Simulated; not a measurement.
# Ba2Sb4, a composed functional: a self-consistent calculation at fixed positions

Program: an electronic-structure code (development build), plane waves with its own PAW datasets. The cell is a slab in vacuum. It was generated, and needn't be a real material.

## Input

Lengths are in Å, energies in eV and positions fractional. Keys for the starting density, mixing and convergence are left out.

```yaml
crystal:
  lattice:
    - [4.285038, 0.0, 0.0]
    - [-0.040188, -9.379097, 0.0]
    - [0.0, 0.0, 20.82353697]
  atoms:
    - { symbol: Ba, position: [0.224539, 0.761008, 0.56294101] }
    - { symbol: Ba, position: [0.790648, 0.319694, 0.59180806] }
    - { symbol: Sb, position: [0.261864, 0.017998, 0.40819194] }
    - { symbol: Sb, position: [0.751804, 0.059592, 0.49210485] }
    - { symbol: Sb, position: [0.237127, 0.432592, 0.45643942] }
    - { symbol: Sb, position: [0.829048, 0.616289, 0.45339164] }
kpoints:
  mp_grid: { grid: [4, 2, 1], shift: [0.5, 0.5, 0.0] }
magnetization:
  spin_polarized: false
scf:
  occupations: { method: methfessel_paxton, width: 0.0127 }
  lower_state_search: "off"
hamiltonian:
  pseudopotentials: { kind: paw }
  xc: { exchange: { pbe: 0.69, b88: 0.31 }, correlation: vwn5 }
efield:
  axis: 3
  dipole_correction: true
basis:
  ecutwfc: 420
```

## Result

- Free energy: -38242.0687 eV per cell, -6373.6781 eV per atom (its zero depends on the PAW datasets)
- Energy extrapolated to zero smearing: -38242.0687 eV per cell
- Valence electrons: 80
- k-points at the start of the run: 4
- Spin: not polarised

Electrons near each atom are the smooth valence density's integral over a sphere (radii in Å: Ba 1.40, Sb 1.40). The spheres may overlap, only waves up to 11 Å⁻¹ are summed, and the values aren't ionic charges.

| Atom | Electrons |
|---|---|
| Ba 1 | 7.38 |
| Ba 2 | 7.37 |
| Sb 3 | 13.04 |
| Sb 4 | 13.21 |
| Sb 5 | 13.22 |
| Sb 6 | 13.28 |

Long-wave Fourier components of the smooth valence density, as the integral over the cell of the density times exp(-iG·r), in electrons:

| h k l | d, Å | Re | Im |
|---|---|---|---|
| 0 0 1 | 20.823 | -72.7 | -8.16 |
| 0 0 2 | 10.412 | 53.9 | 15.3 |
| 0 1 0 | 9.379 | 0.57 | -2.29 |
| 0 1 1 | 8.552 | 1.07 | -1.89 |
| 0 1 -1 | 8.552 | -0.80 | 5.13 |
| 0 1 2 | 6.969 | -2.99 | 4.05 |
| 0 1 -2 | 6.969 | -0.70 | -4.29 |
| 0 0 3 | 6.941 | -30.6 | -20.2 |
| 0 1 3 | 5.579 | 3.88 | -2.01 |
| 0 1 -3 | 5.579 | 3.03 | -0.20 |
| 0 0 4 | 5.206 | 10.0 | 22.0 |
| 0 2 0 | 4.689 | 19.2 | -7.99 |
| 0 2 1 | 4.575 | -23.5 | -5.04 |
| 0 2 -1 | 4.575 | -12.4 | 21.4 |

This state isn't known to be the ground state.
